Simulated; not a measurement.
# BaAu2S2, r2SCAN: a self-consistent calculation at fixed positions

Program: an electronic-structure code (development build), plane waves with its own PAW datasets. The cell is a known structure type with other elements put in, at an estimated volume. It was generated, and needn't be a real material.

## Input

Lengths are in Å, energies in eV and positions fractional. Keys for the starting density, mixing and convergence are left out.

```yaml
crystal:
  lattice:
    - [4.387386, 0.0, 0.0]
    - [-2.193693, 3.799591, 0.0]
    - [0.0, 0.0, 7.196274]
  atoms:
    - { symbol: Ba, position: [0.0, 0.0, 0.0] }
    - { symbol: Au, position: [0.3333, 0.6667, 0.6225] }
    - { symbol: Au, position: [0.6667, 0.3333, 0.3775] }
    - { symbol: S, position: [0.3333, 0.6667, 0.2529] }
    - { symbol: S, position: [0.6667, 0.3333, 0.7471] }
kpoints:
  mp_grid: { grid: [5, 5, 3], shift: [0.0, 0.0, 0.0] }
magnetization:
  spin_polarized: false
scf:
  occupations: { method: cold, width: 0.0151 }
  lower_state_search: "off"
hamiltonian:
  pseudopotentials: { kind: paw }
  xc: r2scan
basis:
  ecutwfc: 500
```

## Result

- Free energy: -34106.8342 eV per cell, -6821.3668 eV per atom (its zero depends on the PAW datasets)
- Energy extrapolated to zero smearing: -34106.8342 eV per cell
- Valence electrons: 60
- k-points at the start of the run: 24
- Spin: not polarised

Electrons near each atom are the smooth valence density's integral over a sphere (radii in Å: Ba 1.40, Au 1.40, S 1.32). The spheres may overlap, only waves up to 11 Å⁻¹ are summed, and the values aren't ionic charges.

| Atom | Electrons |
|---|---|
| Ba 1 | 7.38 |
| Au 2 | 17.75 |
| Au 3 | 17.75 |
| S 4 | 5.32 |
| S 5 | 5.32 |

Long-wave Fourier components of the smooth valence density, as the integral over the cell of the density times exp(-iG·r), in electrons:

| h k l | d, Å | Re | Im |
|---|---|---|---|
| 0 0 1 | 7.196 | -17.1 | 0.00 |
| 0 1 0 | 3.800 | -12.7 | 0.00 |
| 1 0 0 | 3.800 | -12.7 | 0.00 |
| 1 -1 0 | 3.800 | -12.7 | 0.00 |
| 0 0 2 | 3.598 | -1.51 | 0.00 |
| 0 1 1 | 3.360 | 3.23 | 0.00 |
| 0 1 -1 | 3.360 | 23.4 | 0.00 |
| 1 0 1 | 3.360 | 23.4 | 0.00 |
| 1 0 -1 | 3.360 | 3.23 | 0.00 |
| 1 -1 1 | 3.360 | 3.25 | 0.00 |
| 1 -1 -1 | 3.360 | 23.4 | 0.00 |
| 0 1 2 | 2.613 | 22.0 | 0.00 |
| 0 1 -2 | 2.613 | -13.5 | 0.00 |
| 1 0 2 | 2.613 | -13.5 | 0.00 |

This state isn't known to be the ground state.
